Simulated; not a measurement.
# Au2In2S4O2, PBE: a self-consistent calculation at fixed positions

Program: an electronic-structure code (development build), plane waves with its own PAW datasets. The cell is a known structure type with other elements put in, at an estimated volume. It was generated, and needn't be a real material.

## Input

Lengths are in Å, energies in eV and positions fractional. Keys for the starting density, mixing and convergence are left out.

```yaml
crystal:
  lattice:
    - [3.788511, 0.0, 0.0]
    - [0.0, 3.789856, 0.0]
    - [0.0, 0.0, 12.081273]
  atoms:
    - { symbol: Au, position: [0.25, 0.25, 0.09593] }
    - { symbol: Au, position: [0.75, 0.75, 0.90407] }
    - { symbol: In, position: [0.25, 0.25, 0.60858] }
    - { symbol: In, position: [0.75, 0.75, 0.39142] }
    - { symbol: S, position: [0.25, 0.25, 0.4121] }
    - { symbol: S, position: [0.75, 0.75, 0.5879] }
    - { symbol: S, position: [0.25, 0.25, 0.79446] }
    - { symbol: S, position: [0.75, 0.75, 0.20554] }
    - { symbol: O, position: [0.75, 0.25, 0.0] }
    - { symbol: O, position: [0.25, 0.75, 0.0] }
kpoints:
  mp_grid: { grid: [5, 5, 2], shift: [0.5, 0.5, 0.0] }
magnetization:
  spin_polarized: false
scf:
  occupations: { method: fermi_dirac }
  lower_state_search: "off"
hamiltonian:
  pseudopotentials: { kind: paw }
  xc: pbe
basis:
  ecutwfc: 420
```

## Result

- Free energy: -42229.9470 eV per cell, -4222.9947 eV per atom (its zero depends on the PAW datasets)
- Energy extrapolated to zero smearing: -42229.8102 eV per cell
- Valence electrons: 100
- k-points at the start of the run: 18
- Spin: not polarised

Electrons near each atom are the smooth valence density's integral over a sphere (radii in Å: Au 1.40, In 1.40, S 1.32, O 0.95). The spheres may overlap, only waves up to 11 Å⁻¹ are summed, and the values aren't ionic charges.

| Atom | Electrons |
|---|---|
| Au 1 | 17.64 |
| Au 2 | 17.64 |
| In 3 | 11.72 |
| In 4 | 11.72 |
| S 5 | 5.49 |
| S 6 | 5.49 |
| S 7 | 5.26 |
| S 8 | 5.26 |
| O 9 | 5.48 |
| O 10 | 5.48 |

Long-wave Fourier components of the smooth valence density, as its integral over the cell times exp(-iG·r), in electrons:

| h k l | d, Å | Re | Im |
|---|---|---|---|
| 0 0 1 | 12.081 | 16.2 | 0.00 |
| 0 0 2 | 6.041 | 23.5 | 0.00 |
| 0 0 3 | 4.027 | 6.70 | 0.00 |
| 0 1 1 | 3.616 | -1.31 | 0.00 |
| 0 1 -1 | 3.616 | 1.31 | 0.00 |
| 1 0 1 | 3.615 | -1.31 | 0.00 |
| 1 0 -1 | 3.615 | 1.31 | 0.00 |
| 0 1 2 | 3.210 | -30.2 | 0.00 |
| 0 1 -2 | 3.210 | 30.2 | 0.00 |
| 1 0 2 | 3.209 | -30.2 | 0.00 |
| 1 0 -2 | 3.209 | 30.2 | 0.00 |
| 0 0 4 | 3.020 | -23.2 | 0.00 |
| 0 1 3 | 2.760 | -16.1 | 0.00 |
| 0 1 -3 | 2.760 | 16.1 | 0.00 |

This state isn't known to be the ground state.
